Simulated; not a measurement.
# Ag4IHSnGaCa, a composed functional: a self-consistent calculation at fixed positions

Program: an electronic-structure code (development build), plane waves with its own PAW datasets. The cell is a stack of two films. It was generated, and needn't be a real material.

## Input

Lengths are in Å, energies in eV and positions fractional. Keys for the starting density, mixing and convergence are left out.

```yaml
crystal:
  lattice:
    - [4.851324, -0.051829, 0.040649]
    - [-0.492093, 5.090201, 0.010491]
    - [0.071457, 0.023661, 8.69628]
  atoms:
    - { symbol: Ag, position: [0.198197, 0.432764, 0.162968] }
    - { symbol: Ag, position: [0.766328, 0.666045, 0.038041] }
    - { symbol: Ag, position: [0.697678, 0.170946, 0.241813] }
    - { symbol: Ag, position: [0.153131, 0.952703, 0.373998] }
    - { symbol: I, position: [0.581236, 0.665125, 0.431571] }
    - { symbol: H, position: [0.440272, 0.363437, 0.729968] }
    - { symbol: Sn, position: [0.954614, 0.834226, 0.644104] }
    - { symbol: Ga, position: [0.462861, 0.998349, 0.762659] }
    - { symbol: Ca, position: [0.954979, 0.391969, 0.888223] }
kpoints:
  mp_grid: { grid: [4, 4, 2], shift: [0.0, 0.0, 0.5] }
magnetization:
  spin_polarized: false
scf:
  occupations: { method: fermi_dirac, width: 0.0274 }
  lower_state_search: "off"
hamiltonian:
  pseudopotentials: { kind: paw }
  xc: { exchange: r2scan, correlation: pbesol }
basis:
  ecutwfc: 500
```

## Result

- Free energy: -49667.2069 eV per cell, -5518.5785 eV per atom (its zero depends on the PAW datasets)
- Energy extrapolated to zero smearing: -49667.2018 eV per cell
- Valence electrons: 131
- k-points at the start of the run: 16
- Spin: not polarised

Electrons near each atom are the smooth valence density's integral over a sphere (radii in Å: Ag 1.40, I 1.40, H 0.66, Sn 1.40, Ga 1.40, Ca 1.40). The spheres may overlap, only waves up to 11 Å⁻¹ are summed, and the values aren't ionic charges.

| Atom | Electrons |
|---|---|
| Ag 1 | 18.07 |
| Ag 2 | 18.16 |
| Ag 3 | 17.99 |
| Ag 4 | 18.11 |
| I 5 | 15.17 |
| H 6 | 0.59 |
| Sn 7 | 12.38 |
| Ga 8 | 11.85 |
| Ca 9 | 8.81 |

Long-wave Fourier components of the smooth valence density, as its integral over the cell times exp(-iG·r), in electrons:

| h k l | d, Å | Re | Im |
|---|---|---|---|
| 0 0 1 | 8.695 | 0.57 | -27.7 |
| 0 1 0 | 5.085 | 3.44 | 14.0 |
| 1 0 0 | 4.823 | 5.31 | 11.7 |
| 0 1 1 | 4.400 | -37.5 | -3.84 |
| 0 1 -1 | 4.378 | -13.8 | -22.6 |
| 0 0 2 | 4.348 | -13.2 | 0.97 |
| 1 0 1 | 4.249 | 4.63 | 10.6 |
| 1 0 -1 | 4.188 | 7.51 | 10.7 |
| 1 -1 0 | 3.703 | 5.29 | -6.24 |
| 1 -1 1 | 3.418 | 0.68 | 4.35 |
| 1 -1 -1 | 3.396 | -21.2 | 13.2 |
| 1 1 0 | 3.326 | -11.8 | -3.11 |
| 0 1 2 | 3.314 | -22.4 | 43.6 |
| 0 1 -2 | 3.295 | -20.2 | 13.9 |

This state isn't known to be the ground state.
